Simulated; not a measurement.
# PbNiF6, PBE: a self-consistent calculation at fixed positions

Program: an electronic-structure code (development build), plane waves with its own PAW datasets. The cell is strained, with displaced atoms. It was generated, and needn't be a real material.

## Input

Lengths are in Å, energies in eV and positions fractional. Keys for the starting density, mixing and convergence are left out.

```yaml
crystal:
  lattice:
    - [2.600974, 4.648959, -0.017129]
    - [-2.698774, 4.705424, -0.016203]
    - [0.031771, -3.135362, 4.728046]
  atoms:
    - { symbol: Pb, position: [0.488181, 0.493646, 0.471792] }
    - { symbol: Ni, position: [0.996385, 0.990013, 0.971715] }
    - { symbol: F, position: [0.193964, 0.665082, 0.75428] }
    - { symbol: F, position: [0.902238, 0.217023, 0.747951] }
    - { symbol: F, position: [0.624646, 0.893352, 0.757432] }
    - { symbol: F, position: [0.713266, 0.379634, 0.217149] }
    - { symbol: F, position: [0.110232, 0.754451, 0.221226] }
    - { symbol: F, position: [0.356877, 0.094862, 0.233037] }
kpoints:
  mp_grid: { grid: [4, 4, 4], shift: [0.0, 0.5, 0.0] }
magnetization:
  spin_polarized: false
scf:
  occupations: { method: fermi_dirac }
  lower_state_search: "off"
hamiltonian:
  pseudopotentials: { kind: paw }
  xc: pbe
basis:
  ecutwfc: 420
```

## Result

- Free energy: -22593.3224 eV per cell, -2824.1653 eV per atom (its zero depends on the PAW datasets)
- Energy extrapolated to zero smearing: -22593.2573 eV per cell
- Valence electrons: 74
- k-points at the start of the run: 32
- Spin: not polarised

Electrons near each atom are the smooth valence density's integral over a sphere (radii in Å: Pb 1.40, Ni 1.38, F 0.96). The spheres may overlap, only waves up to 11 Å⁻¹ are summed, and the values aren't ionic charges.

| Atom | Electrons |
|---|---|
| Pb 1 | 12.06 |
| Ni 2 | 18.25 |
| F 3 | 6.72 |
| F 4 | 6.66 |
| F 5 | 6.66 |
| F 6 | 6.71 |
| F 7 | 6.68 |
| F 8 | 6.67 |

Long-wave Fourier components of the smooth valence density, as its integral over the cell times exp(-iG·r), in electrons:

| h k l | d, Å | Re | Im |
|---|---|---|---|
| 0 0 1 | 4.717 | 8.75 | 1.22 |
| 1 1 -1 | 4.450 | 8.18 | 0.28 |
| 0 1 0 | 4.416 | 9.24 | 2.18 |
| 1 0 0 | 4.343 | 7.77 | -1.03 |
| 0 1 -1 | 3.893 | 27.9 | -4.73 |
| 1 1 0 | 3.888 | 29.1 | 2.94 |
| 1 0 -1 | 3.845 | 28.2 | -6.44 |
| 1 1 -2 | 2.831 | 15.4 | -3.34 |
| 0 1 1 | 2.812 | 15.2 | 6.62 |
| 1 0 1 | 2.792 | 15.1 | 7.10 |
| 1 2 -1 | 2.712 | 6.48 | -1.44 |
| 2 1 -1 | 2.663 | 4.34 | -3.93 |
| 1 -1 0 | 2.649 | 5.49 | -3.13 |
| 0 1 -2 | 2.421 | 3.58 | -3.56 |

This state isn't known to be the ground state.
